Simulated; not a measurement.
# Sc6Cl4Si6, r2SCAN: a self-consistent calculation at fixed positions

Program: an electronic-structure code (development build), plane waves with its own PAW datasets. The cell is a slab in vacuum. It was generated, and needn't be a real material.

## Input

Lengths are in Å, energies in eV and positions fractional. Keys for the starting density, mixing and convergence are left out.

```yaml
crystal:
  lattice:
    - [4.154703, 0.0, 0.0]
    - [-0.188822, -9.79306, 0.0]
    - [0.0, 0.0, 24.16795197]
  atoms:
    - { symbol: Sc, position: [0.141139, 0.51352, 0.48992147] }
    - { symbol: Sc, position: [0.175569, 0.566111, 0.64829457] }
    - { symbol: Sc, position: [0.655178, 0.853588, 0.35170543] }
    - { symbol: Sc, position: [0.154016, 0.169214, 0.44326733] }
    - { symbol: Sc, position: [0.150226, 0.876677, 0.54734838] }
    - { symbol: Sc, position: [0.164718, 0.206929, 0.5922061] }
    - { symbol: Cl, position: [0.666467, 0.632641, 0.41347958] }
    - { symbol: Cl, position: [0.153639, 0.408886, 0.37975252] }
    - { symbol: Si, position: [0.648176, 0.014088, 0.61627777] }
    - { symbol: Si, position: [0.650948, 0.084657, 0.51909986] }
    - { symbol: Cl, position: [0.160757, 0.890111, 0.43503589] }
    - { symbol: Cl, position: [0.646588, 0.130634, 0.36866746] }
    - { symbol: Si, position: [0.646708, 0.661403, 0.55344452] }
    - { symbol: Si, position: [0.646826, 0.42931, 0.58450611] }
    - { symbol: Si, position: [0.658398, 0.778668, 0.63283504] }
    - { symbol: Si, position: [0.637596, 0.313049, 0.50329955] }
kpoints:
  mp_grid: { grid: [4, 2, 1], shift: [0.5, 0.0, 0.0] }
magnetization:
  spin_polarized: false
scf:
  occupations: { method: fermi_dirac }
  lower_state_search: "off"
hamiltonian:
  pseudopotentials: { kind: paw }
  xc: r2scan
efield:
  axis: 3
  dipole_correction: true
  amplitude: -0.255
basis:
  ecutwfc: 500
```

## Result

- Free energy: -21023.6709 eV per cell, -1313.9794 eV per atom (its zero depends on the PAW datasets)
- Energy extrapolated to zero smearing: -21023.5402 eV per cell
- Valence electrons: 118
- k-points at the start of the run: 4
- Spin: not polarised

Electrons near each atom are the smooth valence density's integral over a sphere (radii in Å: Sc 1.40, Cl 1.28, Si 1.40). The spheres may overlap, only waves up to 11 Å⁻¹ are summed, and the values aren't ionic charges.

| Atom | Electrons |
|---|---|
| Sc 1 | 9.27 |
| Sc 2 | 9.28 |
| Sc 3 | 9.16 |
| Sc 4 | 9.32 |
| Sc 5 | 9.36 |
| Sc 6 | 9.35 |
| Cl 7 | 6.21 |
| Cl 8 | 6.18 |
| Si 9 | 3.33 |
| Si 10 | 3.50 |
| Cl 11 | 6.25 |
| Cl 12 | 6.21 |
| Si 13 | 3.48 |
| Si 14 | 3.45 |
| Si 15 | 3.41 |
| Si 16 | 3.59 |

Long-wave Fourier components of the smooth valence density, as its integral over the cell times exp(-iG·r), in electrons:

| h k l | d, Å | Re | Im |
|---|---|---|---|
| 0 0 1 | 24.168 | -96.0 | -2.06 |
| 0 0 2 | 12.084 | 44.9 | 2.86 |
| 0 1 0 | 9.793 | 1.99 | 1.57 |
| 0 1 1 | 9.076 | -2.78 | -6.83 |
| 0 1 -1 | 9.076 | -0.95 | 8.68 |
| 0 0 3 | 8.056 | 3.33 | -1.79 |
| 0 1 2 | 7.608 | 2.35 | 2.05 |
| 0 1 -2 | 7.608 | 0.21 | -13.0 |
| 0 1 3 | 6.221 | -0.55 | 7.48 |
| 0 1 -3 | 6.221 | 0.89 | 5.37 |
| 0 0 4 | 6.042 | -24.8 | -0.50 |
| 0 1 4 | 5.142 | -1.72 | -12.1 |
| 0 1 -4 | 5.142 | -3.80 | 8.91 |
| 0 2 0 | 4.896 | 2.65 | -3.41 |

This state isn't known to be the ground state.
